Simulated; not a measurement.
# Cr2O2Br2, a composed functional: a self-consistent calculation at fixed positions

Program: an electronic-structure code (development build), plane waves with its own PAW datasets. The cell matches entry 1534386 of the Crystallography Open Database, at 1.000 times its volume per atom.

## Input

Lengths are in Å, energies in eV and positions fractional. Keys for the starting density, mixing and convergence are left out.

```yaml
crystal:
  lattice:
    - [3.863255, 0.0, 0.0]
    - [0.0, 3.232214, 0.0]
    - [0.0, 0.0, 8.360553]
  atoms:
    - { symbol: Cr, position: [0.25, 0.25, 0.102], spin: 3.0 }
    - { symbol: Cr, position: [0.75, 0.75, 0.898], spin: 3.0 }
    - { symbol: O, position: [0.25, 0.75, 0.965], spin: 0.0 }
    - { symbol: O, position: [0.75, 0.25, 0.035], spin: 0.0 }
    - { symbol: Br, position: [0.25, 0.75, 0.32], spin: 0.0 }
    - { symbol: Br, position: [0.75, 0.25, 0.68], spin: 0.0 }
kpoints:
  mp_grid: { grid: [3, 3, 1], shift: [0, 0, 0] }
magnetization:
  spin_polarized: true
scf:
  occupations: { method: fermi_dirac }
hamiltonian:
  pseudopotentials: { kind: paw }
  xc:
    exchange: pbe
    correlation: pbe
    exx: { coeff: 0.311, omega: 0.275 }
total_charge: 1
basis:
  ecutwfc: 420
```

## Result

The hybrid ran on the mesh above. Its free energy and density were then corrected to a 5×6×2 mesh, by adding the change that a PBE run showed between the two meshes.

- Free energy: -13469.2596 eV per cell, -2244.8766 eV per atom (its zero depends on the PAW datasets)
- Valence electrons: 53
- k-points at the start of the run: 4
- Spin: collinear
- Total spin moment of the cell: about 5.0 μB

Electrons near each atom are the smooth valence density's integral over a sphere (radii in Å: Cr 1.40, O 0.95, Br 1.40). The spheres may overlap, only waves up to 11 Å⁻¹ are summed, and the values aren't ionic charges. The spin moments are the program's own, from other spheres that don't overlap.

| Atom | Electrons | Spin moment, μB |
|---|---|---|
| Cr 1 | 13.66 | 2.44 |
| Cr 2 | 13.66 | 2.44 |
| O 3 | 5.77 | -0.09 |
| O 4 | 5.77 | -0.09 |
| Br 5 | 5.99 | -0.28 |
| Br 6 | 5.99 | -0.28 |

Long-wave Fourier components of the smooth valence density, as its integral over the cell times exp(-iG·r), in electrons:

| h k l | d, Å | Re | Im |
|---|---|---|---|
| 0 0 1 | 8.361 | 26.9 | 0.00 |
| 0 0 2 | 4.180 | 9.99 | 0.00 |
| 1 0 1 | 3.507 | -16.3 | 0.00 |
| 1 0 -1 | 3.507 | 16.3 | 0.00 |
| 0 1 1 | 3.015 | -7.86 | 0.00 |
| 0 1 -1 | 3.015 | 7.86 | 0.00 |
| 1 0 2 | 2.837 | -9.66 | 0.00 |
| 1 0 -2 | 2.837 | 9.66 | 0.00 |
| 0 0 3 | 2.787 | 5.26 | 0.00 |
| 0 1 2 | 2.557 | -22.1 | 0.00 |
| 0 1 -2 | 2.557 | 22.1 | 0.00 |
| 1 1 0 | 2.479 | -4.72 | 0.00 |
| 1 -1 0 | 2.479 | 4.72 | 0.00 |
| 1 1 1 | 2.377 | -6.50 | 0.00 |

This state isn't known to be the ground state.
